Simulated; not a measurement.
# K3Zn2As4, a composed functional: a self-consistent calculation at fixed positions

Program: an electronic-structure code (development build), plane waves with its own PAW datasets. The cell is a known structure type with other elements put in, at an estimated volume, with no exact symmetry. It was generated, and needn't be a real material.

## Input

Lengths are in Å, energies in eV and positions fractional. Keys for the starting density, mixing and convergence are left out.

```yaml
crystal:
  lattice:
    - [0.01955771, 4.49825398, -0.01130717]
    - [8.44495669, -2.21234409, 0.01806992]
    - [2.82931048, 0.02905581, -6.68348578]
  atoms:
    - { symbol: K, position: [0.149545, 0.280712, 0.418443] }
    - { symbol: K, position: [0.860033, 0.717767, 0.571266] }
    - { symbol: K, position: [0.01313, 0.994118, 0.00432] }
    - { symbol: Zn, position: [0.331622, 0.656173, 0.961119] }
    - { symbol: Zn, position: [0.669719, 0.328261, 0.040436] }
    - { symbol: As, position: [0.219334, 0.420077, 0.833833] }
    - { symbol: As, position: [0.815978, 0.588069, 0.149106] }
    - { symbol: As, position: [0.501398, 0.971578, 0.676255] }
    - { symbol: As, position: [0.505536, 0.019033, 0.320324] }
kpoints:
  mp_grid: { grid: [4, 3, 3], shift: [0.0, 0.0, 0.5] }
magnetization:
  spin_polarized: false
scf:
  occupations: { method: fermi_dirac }
  lower_state_search: "off"
hamiltonian:
  pseudopotentials: { kind: paw }
  xc: { exchange: pbe, correlation: lyp }
basis:
  ecutwfc: 420
```

## Result

- Free energy: -30683.0515 eV per cell, -3409.2279 eV per atom (its zero depends on the PAW datasets)
- Energy extrapolated to zero smearing: -30682.9235 eV per cell
- Valence electrons: 111
- k-points at the start of the run: 19
- Spin: not polarised

Electrons near each atom are the smooth valence density's integral over a sphere (radii in Å: K 1.40, Zn 1.40, As 1.40). The spheres may overlap, only waves up to 11 Å⁻¹ are summed, and the values aren't ionic charges.

| Atom | Electrons |
|---|---|
| K 1 | 7.84 |
| K 2 | 7.86 |
| K 3 | 7.89 |
| Zn 4 | 11.25 |
| Zn 5 | 11.18 |
| As 6 | 13.99 |
| As 7 | 14.00 |
| As 8 | 13.96 |
| As 9 | 13.99 |

Long-wave Fourier components of the smooth valence density, as its integral over the cell times exp(-iG·r), in electrons:

| h k l | d, Å | Re | Im |
|---|---|---|---|
| 0 1 0 | 7.791 | -3.25 | 1.15 |
| 0 0 1 | 6.688 | 18.4 | -0.08 |
| 0 1 1 | 6.465 | -29.0 | -1.43 |
| 1 0 0 | 4.329 | -12.2 | -1.01 |
| 1 -1 0 | 4.315 | -13.6 | 0.21 |
| 0 1 -1 | 4.313 | -20.1 | 1.48 |
| 0 2 1 | 4.137 | -12.9 | -0.77 |
| 0 2 0 | 3.895 | 19.5 | 0.19 |
| 1 0 1 | 3.837 | 22.9 | -2.04 |
| 1 -1 -1 | 3.808 | 24.0 | -3.37 |
| 0 1 2 | 3.625 | 4.96 | 0.76 |
| 1 -1 1 | 3.467 | -18.0 | 0.12 |
| 1 0 -1 | 3.460 | -13.2 | 1.78 |
| 1 1 1 | 3.417 | 20.8 | 2.33 |

This state isn't known to be the ground state.
